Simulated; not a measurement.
# Cm2Si4, r2SCAN: a self-consistent calculation at fixed positions

Program: an electronic-structure code (development build), plane waves with its own PAW datasets. The cell is strained, with displaced atoms. It was generated, and needn't be a real material.

## Input

Lengths are in Å, energies in eV and positions fractional. Keys for the starting density, mixing and convergence are left out.

```yaml
crystal:
  lattice:
    - [-0.02778, 4.062956, 0.083513]
    - [4.010081, -0.02778, 0.038844]
    - [1.923911, 1.873026, -6.911261]
  atoms:
    - { symbol: Cm, position: [0.973891, 0.037985, 0.975927] }
    - { symbol: Cm, position: [0.738252, 0.273247, 0.523984] }
    - { symbol: Si, position: [0.505765, 0.452242, 0.175217] }
    - { symbol: Si, position: [0.209375, 0.610793, 0.655887] }
    - { symbol: Si, position: [0.311386, 0.881984, 0.307869] }
    - { symbol: Si, position: [0.542718, 0.589349, 0.893946] }
kpoints:
  mp_grid: { grid: [5, 5, 3], shift: [0.0, 0.0, 0.0] }
magnetization:
  spin_polarized: false
scf:
  occupations: { method: gaussian, width: 0.0222 }
  lower_state_search: standard
hamiltonian:
  pseudopotentials: { kind: paw }
  xc: r2scan
basis:
  ecutwfc: 500
```

## Result

- Free energy: -34946.1663 eV per cell, -5824.3610 eV per atom (its zero depends on the PAW datasets)
- Energy extrapolated to zero smearing: -34946.1660 eV per cell
- Valence electrons: 52
- k-points at the start of the run: 38
- Spin: not polarised

Electrons near each atom are the smooth valence density's integral over a sphere (radii in Å: Cm 1.40, Si 1.40). The spheres may overlap, only waves up to 11 Å⁻¹ are summed, and the values aren't ionic charges.

| Atom | Electrons |
|---|---|
| Cm 1 | 15.63 |
| Cm 2 | 15.56 |
| Si 3 | 4.04 |
| Si 4 | 3.54 |
| Si 5 | 3.61 |
| Si 6 | 3.86 |

Long-wave Fourier components of the smooth valence density, as its integral over the cell times exp(-iG·r), in electrons:

| h k l | d, Å | Re | Im |
|---|---|---|---|
| 0 0 1 | 6.967 | 1.08 | 3.57 |
| 1 0 0 | 3.942 | 7.02 | 11.1 |
| 0 1 0 | 3.873 | 6.42 | -11.8 |
| 1 0 1 | 3.855 | 7.83 | -4.54 |
| 0 1 1 | 3.833 | 12.8 | 7.97 |
| 0 0 2 | 3.483 | 18.8 | -0.15 |
| 1 0 -1 | 3.122 | 10.9 | -9.27 |
| 0 1 -1 | 3.065 | 8.40 | 6.90 |
| 0 1 2 | 3.006 | 4.72 | -7.12 |
| 1 0 2 | 2.996 | 10.6 | 14.2 |
| 1 -1 0 | 2.873 | -0.24 | 1.72 |
| 1 1 1 | 2.833 | -0.08 | 1.66 |
| 1 -1 -1 | 2.671 | 18.4 | 5.14 |
| 1 1 0 | 2.664 | 18.4 | -1.59 |

This state isn't known to be the ground state.
